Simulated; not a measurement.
# Mg2Ta2N2, Hartree-Fock: a self-consistent calculation at fixed positions

Program: an electronic-structure code (development build), plane waves with its own PAW datasets. The cell is a known structure type with other elements put in, at an estimated volume. It was generated, and needn't be a real material.

## Input

Lengths are in Å, energies in eV and positions fractional. Keys for the starting density, mixing and convergence are left out.

```yaml
crystal:
  lattice:
    - [3.079265, 0.0, 0.0]
    - [0.0, 3.079265, 0.0]
    - [0.0, 0.0, 7.795607]
  atoms:
    - { symbol: Mg, position: [0.0, 0.5, 0.9] }
    - { symbol: Mg, position: [0.5, 0.0, 0.1] }
    - { symbol: Ta, position: [0.0, 0.5, 0.335] }
    - { symbol: Ta, position: [0.5, 0.0, 0.665] }
    - { symbol: "N", position: [0.0, 0.5, 0.617] }
    - { symbol: "N", position: [0.5, 0.0, 0.383] }
kpoints:
  mp_grid: { grid: [4, 4, 2], shift: [0, 0, 0] }
magnetization:
  spin_polarized: false
scf:
  occupations: { method: fermi_dirac, width: 0.0414 }
hamiltonian:
  pseudopotentials: { kind: paw }
  xc: hf
basis:
  ecutwfc: 420
```

## Result

The hybrid ran on the mesh above. Its free energy and density were then corrected to a 6×6×3 mesh, by adding the change that a PBE run showed between the two meshes.

- Free energy: -24192.8339 eV per cell, -4032.1390 eV per atom (its zero depends on the PAW datasets)
- Valence electrons: 56
- k-points at the start of the run: 12
- Spin: not polarised

Electrons near each atom are the smooth valence density's integral over a sphere (radii in Å: Mg 1.40, Ta 1.40, N 1.02). The spheres may overlap, only waves up to 11 Å⁻¹ are summed, and the values aren't ionic charges.

| Atom | Electrons |
|---|---|
| Mg 1 | 9.50 |
| Mg 2 | 9.50 |
| Ta 3 | 11.20 |
| Ta 4 | 11.20 |
| N 5 | 5.24 |
| N 6 | 5.24 |

Long-wave Fourier components of the smooth valence density, as its integral over the cell times exp(-iG·r), in electrons:

| h k l | d, Å | Re | Im |
|---|---|---|---|
| 0 0 1 | 7.796 | -3.58 | 0.00 |
| 0 0 2 | 3.898 | -2.56 | 0.00 |
| 0 1 1 | 2.864 | 0.00 | -2.31 |
| 0 1 -1 | 2.864 | 0.00 | 2.31 |
| 1 0 1 | 2.864 | 0.00 | 2.31 |
| 1 0 -1 | 2.864 | 0.00 | -2.31 |
| 0 0 3 | 2.599 | 9.61 | 0.00 |
| 0 1 2 | 2.416 | 0.00 | -14.9 |
| 0 1 -2 | 2.416 | 0.00 | 14.9 |
| 1 0 2 | 2.416 | 0.00 | 14.9 |
| 1 0 -2 | 2.416 | 0.00 | -14.9 |
| 1 1 0 | 2.177 | -24.7 | 0.00 |
| 1 -1 0 | 2.177 | -24.7 | 0.00 |
| 1 1 1 | 2.097 | -2.13 | 0.00 |

This state isn't known to be the ground state.
